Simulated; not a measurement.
# HoBaFe2O5, r2SCAN: a self-consistent calculation at fixed positions

Program: an electronic-structure code (development build), plane waves with its own PAW datasets. The cell matches entry 4113924 of the Crystallography Open Database, at 1.038 times its volume per atom.

## Input

Lengths are in Å, energies in eV and positions fractional. Keys for the starting density, mixing and convergence are left out.

```yaml
crystal:
  lattice:
    - [3.982491, 0.0, 0.0]
    - [0.0, 3.977844, 0.0]
    - [0.0, 0.0, 7.672053]
  atoms:
    - { symbol: Ho, position: [0.0, 0.0, 0.5] }
    - { symbol: Ba, position: [0.0, 0.0, 0.0] }
    - { symbol: Fe, position: [0.5, 0.5, 0.2634] }
    - { symbol: Fe, position: [0.5, 0.5, 0.7366] }
    - { symbol: O, position: [0.5, 0.5, 0.0] }
    - { symbol: O, position: [0.5, 0.0, 0.3153] }
    - { symbol: O, position: [0.5, 0.0, 0.6847] }
    - { symbol: O, position: [0.0, 0.5, 0.3121] }
    - { symbol: O, position: [0.0, 0.5, 0.6879] }
kpoints:
  mp_grid: { grid: [5, 5, 3], shift: [0.5, 0.5, 0.5] }
magnetization:
  spin_polarized: false
scf:
  occupations: { method: fermi_dirac, width: 0.0487 }
  lower_state_search: standard
hamiltonian:
  pseudopotentials: { kind: paw }
  xc: r2scan
basis:
  ecutwfc: 500
```

## Result

- Free energy: -29111.9409 eV per cell, -3234.6601 eV per atom (its zero depends on the PAW datasets)
- Energy extrapolated to zero smearing: -29111.8430 eV per cell
- Valence electrons: 93
- k-points at the start of the run: 18
- Spin: not polarised

Electrons near each atom are the smooth valence density's integral over a sphere (radii in Å: Ho 1.40, Ba 1.40, Fe 1.40, O 0.95). The spheres may overlap, only waves up to 11 Å⁻¹ are summed, and the values aren't ionic charges.

| Atom | Electrons |
|---|---|
| Ho 1 | 18.80 |
| Ba 2 | 7.34 |
| Fe 3 | 15.84 |
| Fe 4 | 15.84 |
| O 5 | 5.64 |
| O 6 | 5.66 |
| O 7 | 5.66 |
| O 8 | 5.66 |
| O 9 | 5.66 |

Long-wave Fourier components of the smooth valence density, as its integral over the cell times exp(-iG·r), in electrons:

| h k l | d, Å | Re | Im |
|---|---|---|---|
| 0 0 1 | 7.672 | -16.7 | 0.00 |
| 1 0 0 | 3.982 | -9.89 | 0.00 |
| 0 1 0 | 3.978 | -9.91 | 0.00 |
| 0 0 2 | 3.836 | -13.7 | 0.00 |
| 1 0 1 | 3.535 | -13.3 | 0.00 |
| 1 0 -1 | 3.535 | -13.3 | 0.00 |
| 0 1 1 | 3.531 | -13.6 | 0.00 |
| 0 1 -1 | 3.531 | -13.6 | 0.00 |
| 1 1 0 | 2.814 | 24.7 | 0.00 |
| 1 -1 0 | 2.814 | 24.7 | 0.00 |
| 1 0 2 | 2.763 | 32.5 | 0.00 |
| 1 0 -2 | 2.763 | 32.5 | 0.00 |
| 0 1 2 | 2.761 | 32.9 | 0.00 |
| 0 1 -2 | 2.761 | 32.9 | 0.00 |

This state isn't known to be the ground state.
